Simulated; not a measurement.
# O6Na4K2B2, r2SCAN: a self-consistent calculation at fixed positions

Program: an electronic-structure code (development build), plane waves with its own PAW datasets. The cell is a known structure type with other elements put in, at an estimated volume, with no exact symmetry. It was generated, and needn't be a real material.

## Input

Lengths are in Å, energies in eV and positions fractional. Keys for the starting density, mixing and convergence are left out.

```yaml
crystal:
  lattice:
    - [6.24237762, -0.06816653, -0.02074457]
    - [-0.06323368, 5.80209204, 0.04561694]
    - [-0.01912736, 0.0453408, 5.84375275]
  atoms:
    - { symbol: O, position: [0.250698, 0.748847, 0.039182] }
    - { symbol: O, position: [0.74897, 0.249388, 0.96098] }
    - { symbol: Na, position: [0.475961, 0.749832, 0.366231] }
    - { symbol: Na, position: [0.023928, 0.755148, 0.371142] }
    - { symbol: Na, position: [0.975832, 0.254427, 0.629473] }
    - { symbol: Na, position: [0.519658, 0.251599, 0.63336] }
    - { symbol: O, position: [0.252194, 0.962219, 0.654832] }
    - { symbol: O, position: [0.251562, 0.539013, 0.655823] }
    - { symbol: O, position: [0.752527, 0.03147, 0.346625] }
    - { symbol: O, position: [0.746704, 0.466207, 0.347454] }
    - { symbol: K, position: [0.746023, 0.749487, 0.918608] }
    - { symbol: K, position: [0.25223, 0.257506, 0.076641] }
    - { symbol: B, position: [0.250887, 0.753367, 0.797313] }
    - { symbol: B, position: [0.751792, 0.249794, 0.205443] }
kpoints:
  mp_grid: { grid: [3, 3, 3], shift: [0.5, 0.5, 0.5] }
magnetization:
  spin_polarized: false
scf:
  occupations: { method: fermi_dirac, width: 0.0883 }
  lower_state_search: "off"
hamiltonian:
  pseudopotentials: { kind: paw }
  xc: r2scan
basis:
  ecutwfc: 500
```

## Result

- Free energy: -12777.3043 eV per cell, -912.6646 eV per atom (its zero depends on the PAW datasets)
- Energy extrapolated to zero smearing: -12777.3043 eV per cell
- Valence electrons: 96
- k-points at the start of the run: 14
- Spin: not polarised

Electrons near each atom are the smooth valence density's integral over a sphere (radii in Å: O 0.95, Na 1.40, K 1.40, B 1.15). The spheres may overlap, only waves up to 11 Å⁻¹ are summed, and the values aren't ionic charges.

| Atom | Electrons |
|---|---|
| O 1 | 5.81 |
| O 2 | 5.79 |
| Na 3 | 8.37 |
| Na 4 | 8.37 |
| Na 5 | 8.35 |
| Na 6 | 8.37 |
| O 7 | 5.78 |
| O 8 | 5.75 |
| O 9 | 5.75 |
| O 10 | 5.74 |
| K 11 | 7.82 |
| K 12 | 7.82 |
| B 13 | 4.44 |
| B 14 | 4.21 |

Long-wave Fourier components of the smooth valence density, as its integral over the cell times exp(-iG·r), in electrons:

| h k l | d, Å | Re | Im |
|---|---|---|---|
| 1 0 0 | 6.241 | -0.55 | -0.21 |
| 0 0 1 | 5.843 | -9.49 | 0.29 |
| 0 1 0 | 5.801 | -0.38 | 0.43 |
| 1 -1 0 | 4.296 | -10.3 | 0.33 |
| 1 0 -1 | 4.279 | -9.91 | 0.02 |
| 1 0 1 | 4.252 | 8.94 | -0.27 |
| 1 1 0 | 4.204 | 10.9 | 0.16 |
| 0 1 1 | 4.149 | 11.2 | -0.49 |
| 0 1 -1 | 4.085 | -11.8 | 0.00 |
| 1 -1 -1 | 3.487 | 4.27 | 0.88 |
| 1 -1 1 | 3.435 | 4.94 | 0.00 |
| 1 1 1 | 3.424 | -4.89 | -0.15 |
| 1 1 -1 | 3.401 | -4.90 | 0.67 |
| 2 0 0 | 3.121 | -15.2 | 0.47 |

This state isn't known to be the ground state.
